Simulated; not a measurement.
# Cu4Ge2O8Au, a composed functional: a self-consistent calculation at fixed positions

Program: an electronic-structure code (development build), plane waves with its own PAW datasets. The cell is a crystal's, with a point defect. It was generated, and needn't be a real material.

## Input

Lengths are in Å, energies in eV and positions fractional. Keys for the starting density, mixing and convergence are left out.

```yaml
crystal:
  lattice:
    - [-0.017383, 5.805602, 0.027816]
    - [5.844549, -0.017383, -0.017061]
    - [2.927912, 2.870747, -4.910401]
  atoms:
    - { symbol: Cu, position: [0.8728, 0.610829, 0.751198] }
    - { symbol: Cu, position: [0.376427, 0.64362, 0.250217] }
    - { symbol: Cu, position: [0.393707, 0.630704, 0.745371] }
    - { symbol: Cu, position: [0.380731, 0.124869, 0.251469] }
    - { symbol: Ge, position: [0.983441, 0.007367, 0.98581] }
    - { symbol: Ge, position: [0.746352, 0.245689, 0.500981] }
    - { symbol: O, position: [0.609684, 0.353887, 0.290698] }
    - { symbol: O, position: [0.120924, 0.368749, 0.776703] }
    - { symbol: O, position: [0.121323, 0.362159, 0.278438] }
    - { symbol: O, position: [0.137073, 0.855455, 0.755568] }
    - { symbol: O, position: [0.168335, 0.900389, 0.188526] }
    - { symbol: O, position: [0.63474, 0.413928, 0.712457] }
    - { symbol: O, position: [0.635647, 0.883287, 0.220986] }
    - { symbol: O, position: [0.633722, 0.863059, 0.745812] }
    - { symbol: Au, position: [0.436262, 0.070392, 0.900071] }
kpoints:
  mp_grid: { grid: [4, 4, 4], shift: [0.0, 0.0, 0.5] }
magnetization:
  spin_polarized: false
scf:
  occupations: { method: fermi_dirac }
  lower_state_search: "off"
hamiltonian:
  pseudopotentials: { kind: paw }
  xc:
    exchange: { pbe: { weight: 1.0, kappa: 1.294, mu: 0.1243 } }
    correlation: { pbe: { weight: 1.0, beta: 0.0537 } }
basis:
  ecutwfc: 420
```

## Result

- Free energy: -52332.3035 eV per cell, -3488.8202 eV per atom (its zero depends on the PAW datasets)
- Energy extrapolated to zero smearing: -52332.1572 eV per cell
- Valence electrons: 171
- k-points at the start of the run: 32
- Spin: not polarised

Electrons near each atom are the smooth valence density's integral over a sphere (radii in Å: Cu 1.40, Ge 1.40, O 0.95, Au 1.40). The spheres may overlap, only waves up to 11 Å⁻¹ are summed, and the values aren't ionic charges.

| Atom | Electrons |
|---|---|
| Cu 1 | 18.67 |
| Cu 2 | 18.99 |
| Cu 3 | 18.98 |
| Cu 4 | 18.89 |
| Ge 5 | 14.10 |
| Ge 6 | 14.73 |
| O 7 | 5.69 |
| O 8 | 5.65 |
| O 9 | 5.59 |
| O 10 | 5.58 |
| O 11 | 6.18 |
| O 12 | 5.86 |
| O 13 | 5.70 |
| O 14 | 5.74 |
| Au 15 | 20.22 |

Long-wave Fourier components of the smooth valence density, as its integral over the cell times exp(-iG·r), in electrons:

| h k l | d, Å | Re | Im |
|---|---|---|---|
| 0 1 1 | 5.037 | 5.78 | -9.95 |
| 1 0 0 | 5.020 | -29.9 | -15.6 |
| 0 1 0 | 5.011 | 3.13 | 5.51 |
| 1 0 1 | 4.978 | -19.2 | -0.70 |
| 0 0 1 | 4.915 | 12.3 | 10.7 |
| 1 -1 0 | 4.131 | -11.7 | -8.96 |
| 1 1 1 | 4.107 | -10.2 | -6.74 |
| 1 -1 -1 | 3.180 | 6.95 | -4.49 |
| 1 1 0 | 3.156 | 6.20 | -5.87 |
| 1 1 2 | 3.147 | 15.2 | -6.58 |
| 1 -1 1 | 3.146 | 17.6 | -6.03 |
| 0 2 1 | 2.922 | 30.2 | 3.23 |
| 2 0 1 | 2.903 | 19.9 | 15.6 |
| 1 0 -1 | 2.865 | 22.8 | -29.1 |

This state isn't known to be the ground state.
